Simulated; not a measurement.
# Sr4Ag4In2, a composed functional: a self-consistent calculation at fixed positions

Program: an electronic-structure code (development build), plane waves with its own PAW datasets. The cell is a known structure type with other elements put in, then strained and with its atoms displaced. It was generated, and needn't be a real material.

## Input

Lengths are in Å, energies in eV and positions fractional. Keys for the starting density, mixing and convergence are left out.

```yaml
crystal:
  lattice:
    - [-0.101212, 6.213631, 0.097743]
    - [5.580938, -3.194754, -0.052574]
    - [2.077514, -0.163652, -8.21731]
  atoms:
    - { symbol: Sr, position: [0.499693, 0.723276, 0.656251] }
    - { symbol: Sr, position: [0.815785, 0.257025, 0.850971] }
    - { symbol: Sr, position: [0.562005, 0.276906, 0.345156] }
    - { symbol: Sr, position: [0.155853, 0.659974, 0.143463] }
    - { symbol: Ag, position: [0.264663, 0.276295, 0.971416] }
    - { symbol: Ag, position: [0.021006, 0.728438, 0.509922] }
    - { symbol: Ag, position: [0.820598, 0.82664, 0.003175] }
    - { symbol: Ag, position: [0.947765, 0.201731, 0.483926] }
    - { symbol: In, position: [0.102916, 0.001735, 0.751765] }
    - { symbol: In, position: [0.892593, 0.956067, 0.24152] }
kpoints:
  mp_grid: { grid: [4, 4, 3], shift: [0.5, 0.5, 0.5] }
magnetization:
  spin_polarized: false
scf:
  occupations: { method: fermi_dirac, width: 0.0189 }
  lower_state_search: "off"
hamiltonian:
  pseudopotentials: { kind: paw }
  xc:
    exchange: { pbe: { weight: 1.0, kappa: 0.647, mu: 0.1104 } }
    correlation: lda
basis:
  ecutwfc: 420
```

## Result

- Free energy: -55411.6941 eV per cell, -5541.1694 eV per atom (its zero depends on the PAW datasets)
- Energy extrapolated to zero smearing: -55411.6894 eV per cell
- Valence electrons: 142
- k-points at the start of the run: 24
- Spin: not polarised

Electrons near each atom are the smooth valence density's integral over a sphere (radii in Å: Sr 1.40, Ag 1.40, In 1.40). The spheres may overlap, only waves up to 11 Å⁻¹ are summed, and the values aren't ionic charges.

| Atom | Electrons |
|---|---|
| Sr 1 | 8.06 |
| Sr 2 | 8.12 |
| Sr 3 | 8.06 |
| Sr 4 | 8.06 |
| Ag 5 | 18.18 |
| Ag 6 | 18.11 |
| Ag 7 | 18.50 |
| Ag 8 | 18.18 |
| In 9 | 11.70 |
| In 10 | 11.77 |

Long-wave Fourier components of the smooth valence density, as its integral over the cell times exp(-iG·r), in electrons:

| h k l | d, Å | Re | Im |
|---|---|---|---|
| 0 0 1 | 8.213 | 1.40 | 2.43 |
| 1 -1 0 | 5.428 | 32.2 | 2.85 |
| 0 1 0 | 5.360 | 21.9 | 0.61 |
| 1 0 0 | 5.319 | 47.5 | 5.31 |
| 0 1 1 | 5.096 | 4.04 | -0.40 |
| 1 -1 -1 | 4.882 | 30.4 | -0.76 |
| 1 0 1 | 4.670 | -4.63 | -7.27 |
| 1 0 -1 | 4.284 | -22.2 | -3.17 |
| 1 -1 1 | 4.242 | 27.7 | 5.99 |
| 0 0 2 | 4.106 | 32.1 | 5.02 |
| 0 1 -1 | 4.056 | -0.63 | -3.68 |
| 0 1 2 | 3.731 | 21.7 | 0.32 |
| 1 -1 -2 | 3.544 | 7.42 | 0.43 |
| 1 0 2 | 3.410 | 14.3 | 0.02 |

This state isn't known to be the ground state.
